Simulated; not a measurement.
# C2H3Br3, a composed functional: a self-consistent calculation at fixed positions

Program: an electronic-structure code (development build), plane waves with its own PAW datasets. The system is an isolated atom, molecule or cluster in a periodic box.

## Input

Lengths are in Å, energies in eV and positions fractional. Keys for the starting density, mixing and convergence are left out.

```yaml
crystal:
  lattice:
    - [10.530924, 0.0, 0.0]
    - [0.0, 9.509391, 0.0]
    - [0.0, 0.0, 10.918642]
  atoms:
    - { symbol: C, position: [0.562661389, 0.454131817, 0.561452953] }
    - { symbol: C, position: [0.467831213, 0.52869097, 0.468503344] }
    - { symbol: H, position: [0.635777853, 0.392696049, 0.501267674] }
    - { symbol: H, position: [0.509885608, 0.383968034, 0.613152156] }
    - { symbol: Br, position: [0.653278078, 0.591978419, 0.665590088] }
    - { symbol: Br, position: [0.346721922, 0.395310271, 0.409438501] }
    - { symbol: H, position: [0.417496975, 0.605749074, 0.516043624] }
    - { symbol: Br, position: [0.5547203, 0.616031966, 0.334409912] }
kpoints:
  mp_grid: { grid: [1, 1, 1], shift: [0.0, 0.0, 0.0] }
magnetization:
  spin_polarized: false
scf:
  occupations: { method: fermi_dirac }
  lower_state_search: "off"
hamiltonian:
  pseudopotentials: { kind: paw }
  xc: { exchange: r2scan, correlation: pbe }
basis:
  ecutwfc: 500
```

## Result

- Free energy: -8929.1189 eV per cell, -1116.1399 eV per atom (its zero depends on the PAW datasets)
- Energy extrapolated to zero smearing: -8929.1189 eV per cell
- Valence electrons: 32
- k-points at the start of the run: 1
- Spin: not polarised

Electrons near each atom are the smooth valence density's integral over a sphere (radii in Å: C 1.06, H 0.66, Br 1.40). The spheres may overlap, only waves up to 11 Å⁻¹ are summed, and the values aren't ionic charges.

| Atom | Electrons |
|---|---|
| C 1 | 4.32 |
| C 2 | 4.27 |
| H 3 | 0.79 |
| H 4 | 0.95 |
| Br 5 | 6.17 |
| Br 6 | 6.25 |
| H 7 | 0.95 |
| Br 8 | 6.24 |

Long-wave Fourier components of the smooth valence density, as its integral over the cell times exp(-iG·r), in electrons:

| h k l | d, Å | Re | Im |
|---|---|---|---|
| 0 0 1 | 10.919 | -22.0 | -2.16 |
| 1 0 0 | 10.531 | -23.2 | 3.24 |
| 0 1 0 | 9.509 | -24.7 | 2.88 |
| 1 0 1 | 7.580 | 10.2 | 2.36 |
| 1 0 -1 | 7.580 | 22.1 | -2.90 |
| 0 1 1 | 7.171 | 16.8 | 1.09 |
| 0 1 -1 | 7.171 | 17.8 | -0.83 |
| 1 1 0 | 7.058 | 12.3 | -5.33 |
| 1 -1 0 | 7.058 | 23.8 | 0.14 |
| 1 1 1 | 5.927 | -6.20 | -0.14 |
| 1 1 -1 | 5.927 | -13.2 | 1.65 |
| 1 -1 1 | 5.927 | -10.2 | -2.14 |
| 1 -1 -1 | 5.927 | -22.0 | 1.92 |
| 0 0 2 | 5.459 | 4.24 | 2.79 |

This state isn't known to be the ground state.
